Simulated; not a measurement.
# Pd2Sb2, r2SCAN with spin-orbit coupling: a self-consistent calculation at fixed positions

Program: an electronic-structure code (development build), plane waves with its own PAW datasets. The cell is a known structure type with other elements put in, at an estimated volume. It was generated, and needn't be a real material.

## Input

Lengths are in Å, energies in eV and positions fractional. Keys for the starting density, mixing and convergence are left out.

```yaml
crystal:
  lattice:
    - [2.023524, 3.504842, 0.0]
    - [-2.023524, 3.504842, 0.0]
    - [0.0, 0.0, 5.362095]
  atoms:
    - { symbol: Pd, position: [0.0, 0.0, 0.0], spin: 1, spin_axis: [0.0, 0.0, 1.0] }
    - { symbol: Pd, position: [0.0, 0.0, 0.5], spin: 1, spin_axis: [0.0, 0.0, 1.0] }
    - { symbol: Sb, position: [0.3333, 0.3334, 0.25] }
    - { symbol: Sb, position: [0.6666, 0.6667, 0.75] }
kpoints:
  mp_grid: { grid: [5, 5, 4], shift: [0.0, 0.0, 0.5] }
magnetization:
  noncollinear: true
  spin_orbit: true
scf:
  occupations: { method: fermi_dirac }
hamiltonian:
  pseudopotentials: { kind: paw_fr }
  xc: r2scan
basis:
  ecutwfc: 500
```

## Result

- Free energy: -26935.0904 eV per cell, -6733.7726 eV per atom (its zero depends on the PAW datasets)
- Energy extrapolated to zero smearing: -26935.0654 eV per cell
- Valence electrons: 66
- k-points at the start of the run: 30
- Spin: spinor wavefunctions, with every site's spin moment under 0.01 μB

Electrons near each atom are the smooth valence density's integral over a sphere (radii in Å: Pd 1.40, Sb 1.40). The spheres may overlap, only waves up to 11 Å⁻¹ are summed, and the values aren't ionic charges.

| Atom | Electrons |
|---|---|
| Pd 1 | 17.63 |
| Pd 2 | 17.63 |
| Sb 3 | 13.22 |
| Sb 4 | 13.22 |

Long-wave Fourier components of the smooth valence density, as its integral over the cell times exp(-iG·r), in electrons:

| h k l | d, Å | Re | Im |
|---|---|---|---|
| 0 1 0 | 3.505 | 16.1 | 0.00 |
| 1 0 0 | 3.505 | 16.1 | 0.00 |
| 1 1 0 | 3.505 | 16.1 | 0.00 |
| 0 1 1 | 2.934 | -15.0 | 0.00 |
| 0 1 -1 | 2.934 | 15.0 | 0.00 |
| 1 0 1 | 2.934 | -15.0 | 0.00 |
| 1 0 -1 | 2.934 | 15.0 | 0.00 |
| 1 1 1 | 2.934 | 15.0 | 0.00 |
| 1 1 -1 | 2.934 | -15.0 | 0.00 |
| 0 0 2 | 2.681 | 5.16 | 0.00 |
| 0 1 2 | 2.130 | 22.5 | 0.00 |
| 0 1 -2 | 2.130 | 22.5 | 0.00 |
| 1 0 2 | 2.130 | 22.5 | 0.00 |
| 1 0 -2 | 2.130 | 22.5 | 0.00 |

This state isn't known to be the ground state.
